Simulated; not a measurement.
# HNi2Ga2, a composed functional: a self-consistent calculation at fixed positions

Program: an electronic-structure code (development build), plane waves with its own PAW datasets. The cell is a known structure type with other elements put in, at an estimated volume. It was generated, and needn't be a real material.

## Input

Lengths are in Å, energies in eV and positions fractional. Keys for the starting density, mixing and convergence are left out.

```yaml
crystal:
  lattice:
    - [0.0, 3.701237, 0.0]
    - [3.701237, 0.0, 0.0]
    - [1.850618, 1.850618, -4.402943]
  atoms:
    - { symbol: H, position: [0.0, 0.0, 0.0] }
    - { symbol: Ni, position: [0.75, 0.25, 0.5] }
    - { symbol: Ni, position: [0.25, 0.75, 0.5] }
    - { symbol: Ga, position: [0.371, 0.371, 0.258] }
    - { symbol: Ga, position: [0.629, 0.629, 0.742] }
kpoints:
  mp_grid: { grid: [5, 5, 4], shift: [0.5, 0.5, 0.5] }
magnetization:
  spin_polarized: false
scf:
  occupations: { method: gaussian, width: 0.0437 }
  lower_state_search: "off"
hamiltonian:
  pseudopotentials: { kind: paw }
  xc: { exchange: pbe, correlation: lda }
basis:
  ecutwfc: 420
```

## Result

- Free energy: -19386.7910 eV per cell, -3877.3582 eV per atom (its zero depends on the PAW datasets)
- Energy extrapolated to zero smearing: -19386.7909 eV per cell
- Valence electrons: 63
- k-points at the start of the run: 30
- Spin: not polarised

Electrons near each atom are the smooth valence density's integral over a sphere (radii in Å: H 0.66, Ni 1.38, Ga 1.40). The spheres may overlap, only waves up to 11 Å⁻¹ are summed, and the values aren't ionic charges.

| Atom | Electrons |
|---|---|
| H 1 | 0.54 |
| Ni 2 | 18.45 |
| Ni 3 | 18.45 |
| Ga 4 | 13.06 |
| Ga 5 | 13.06 |

Long-wave Fourier components of the smooth valence density, as its integral over the cell times exp(-iG·r), in electrons:

| h k l | d, Å | Re | Im |
|---|---|---|---|
| 0 0 1 | 4.403 | -31.6 | 0.00 |
| 1 0 0 | 3.412 | -12.6 | 0.00 |
| 0 1 0 | 3.412 | -12.6 | 0.00 |
| 0 1 1 | 3.412 | -12.6 | 0.00 |
| 1 0 1 | 3.412 | -12.6 | 0.00 |
| 1 -1 0 | 2.617 | -7.97 | 0.00 |
| 1 1 1 | 2.617 | -7.97 | 0.00 |
| 0 1 2 | 2.300 | 12.2 | 0.00 |
| 0 1 -1 | 2.300 | 12.2 | 0.00 |
| 1 0 -1 | 2.300 | 12.2 | 0.00 |
| 1 0 2 | 2.300 | 12.2 | 0.00 |
| 1 -1 -1 | 2.250 | 22.8 | 0.00 |
| 1 1 0 | 2.250 | 22.8 | 0.00 |
| 1 1 2 | 2.250 | 22.8 | 0.00 |

This state isn't known to be the ground state.
